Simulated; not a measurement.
# As3Sc, PBE: a self-consistent calculation at fixed positions

Program: an electronic-structure code (development build), plane waves with its own PAW datasets. The cell is a known structure type with other elements put in, then strained and with its atoms displaced. It was generated, and needn't be a real material.

## Input

Lengths are in Å, energies in eV and positions fractional. Keys for the starting density, mixing and convergence are left out.

```yaml
crystal:
  lattice:
    - [4.438874, -0.169433, -0.004031]
    - [-0.169433, 4.405268, -0.028545]
    - [-0.004031, -0.028545, 4.317055]
  atoms:
    - { symbol: As, position: [0.074843, 0.474251, 0.423968] }
    - { symbol: As, position: [0.484349, 0.894725, 0.542083] }
    - { symbol: As, position: [0.446227, 0.463529, 0.005974] }
    - { symbol: Sc, position: [0.085643, 0.990593, 0.917044] }
kpoints:
  mp_grid: { grid: [4, 4, 4], shift: [0.5, 0.5, 0.5] }
magnetization:
  spin_polarized: false
scf:
  occupations: { method: fermi_dirac }
  lower_state_search: "off"
hamiltonian:
  pseudopotentials: { kind: paw }
  xc: pbe
basis:
  ecutwfc: 420
```

## Result

- Free energy: -16704.5161 eV per cell, -4176.1290 eV per atom (its zero depends on the PAW datasets)
- Energy extrapolated to zero smearing: -16704.4765 eV per cell
- Valence electrons: 56
- k-points at the start of the run: 32
- Spin: not polarised

Electrons near each atom are the smooth valence density's integral over a sphere (radii in Å: As 1.40, Sc 1.40). The spheres may overlap, only waves up to 11 Å⁻¹ are summed, and the values aren't ionic charges.

| Atom | Electrons |
|---|---|
| As 1 | 14.03 |
| As 2 | 14.06 |
| As 3 | 14.06 |
| Sc 4 | 9.65 |

Long-wave Fourier components of the smooth valence density, as its integral over the cell times exp(-iG·r), in electrons:

| h k l | d, Å | Re | Im |
|---|---|---|---|
| 1 0 0 | 4.429 | -5.84 | -15.1 |
| 0 1 0 | 4.395 | -6.11 | 3.22 |
| 0 0 1 | 4.317 | -3.36 | 1.20 |
| 1 -1 0 | 3.247 | -1.40 | 9.09 |
| 0 1 -1 | 3.100 | -0.60 | -17.1 |
| 1 0 -1 | 3.095 | -2.99 | 2.48 |
| 1 0 1 | 3.087 | -3.38 | -4.98 |
| 0 1 1 | 3.060 | -5.89 | 3.74 |
| 1 1 0 | 3.007 | -2.96 | -1.51 |
| 1 -1 1 | 2.604 | 29.7 | -7.86 |
| 1 -1 -1 | 2.585 | 23.8 | -14.4 |
| 1 1 -1 | 2.480 | 20.6 | 1.77 |
| 1 1 1 | 2.455 | 28.8 | 10.1 |
| 2 0 0 | 2.215 | 20.6 | -4.01 |

This state isn't known to be the ground state.
